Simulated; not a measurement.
# PtHg2Br6, PBE: a self-consistent calculation at fixed positions

Program: an electronic-structure code (development build), plane waves with its own PAW datasets. The cell is disordered. It was generated, and needn't be a real material.

## Input

Lengths are in Å, energies in eV and positions fractional. Keys for the starting density, mixing and convergence are left out.

```yaml
crystal:
  lattice:
    - [6.238537, 0.598397, 0.861447]
    - [-0.845523, 5.852036, -0.835803]
    - [-1.067421, 1.016533, 7.084116]
  atoms:
    - { symbol: Pt, position: [0.559026, 0.610867, 0.881203] }
    - { symbol: Hg, position: [0.051776, 0.674939, 0.9216] }
    - { symbol: Hg, position: [0.907438, 0.018424, 0.257548] }
    - { symbol: Br, position: [0.958893, 0.174892, 0.796505] }
    - { symbol: Br, position: [0.965167, 0.569462, 0.499428] }
    - { symbol: Br, position: [0.509415, 0.37592, 0.498337] }
    - { symbol: Br, position: [0.344371, 0.727685, 0.254397] }
    - { symbol: Br, position: [0.321266, 0.934928, 0.624104] }
    - { symbol: Br, position: [0.36073, 0.207548, 0.117492] }
kpoints:
  mp_grid: { grid: [3, 3, 3], shift: [0.0, 0.0, 0.0] }
magnetization:
  spin_polarized: false
scf:
  occupations: { method: fermi_dirac }
  lower_state_search: "off"
hamiltonian:
  pseudopotentials: { kind: paw }
  xc: pbe
basis:
  ecutwfc: 420
```

## Result

- Free energy: -56844.6766 eV per cell, -6316.0752 eV per atom (its zero depends on the PAW datasets)
- Energy extrapolated to zero smearing: -56844.5078 eV per cell
- Valence electrons: 100
- k-points at the start of the run: 14
- Spin: not polarised

Electrons near each atom are the smooth valence density's integral over a sphere (radii in Å: Pt 1.40, Hg 1.40, Br 1.40). The spheres may overlap, only waves up to 11 Å⁻¹ are summed, and the values aren't ionic charges.

| Atom | Electrons |
|---|---|
| Pt 1 | 16.43 |
| Hg 2 | 18.35 |
| Hg 3 | 18.37 |
| Br 4 | 5.88 |
| Br 5 | 5.87 |
| Br 6 | 5.83 |
| Br 7 | 5.85 |
| Br 8 | 5.87 |
| Br 9 | 5.87 |

Long-wave Fourier components of the smooth valence density, as its integral over the cell times exp(-iG·r), in electrons:

| h k l | d, Å | Re | Im |
|---|---|---|---|
| 0 0 1 | 7.234 | 17.0 | 1.42 |
| 1 0 0 | 6.312 | 12.9 | -1.30 |
| 0 1 0 | 5.957 | -3.18 | 19.3 |
| 1 0 1 | 4.762 | 6.87 | -9.28 |
| 1 0 -1 | 4.750 | 0.50 | 5.90 |
| 0 1 1 | 4.648 | -19.5 | -7.24 |
| 0 1 -1 | 4.551 | 1.46 | 36.2 |
| 1 -1 0 | 4.483 | 10.3 | -1.83 |
| 1 1 0 | 4.196 | 19.8 | 6.36 |
| 1 -1 -1 | 3.835 | -6.03 | 7.25 |
| 1 -1 1 | 3.786 | 13.8 | -8.41 |
| 1 1 1 | 3.657 | 13.1 | -4.60 |
| 0 0 2 | 3.617 | -4.33 | 20.6 |
| 1 1 -1 | 3.603 | -10.8 | 12.1 |

This state isn't known to be the ground state.
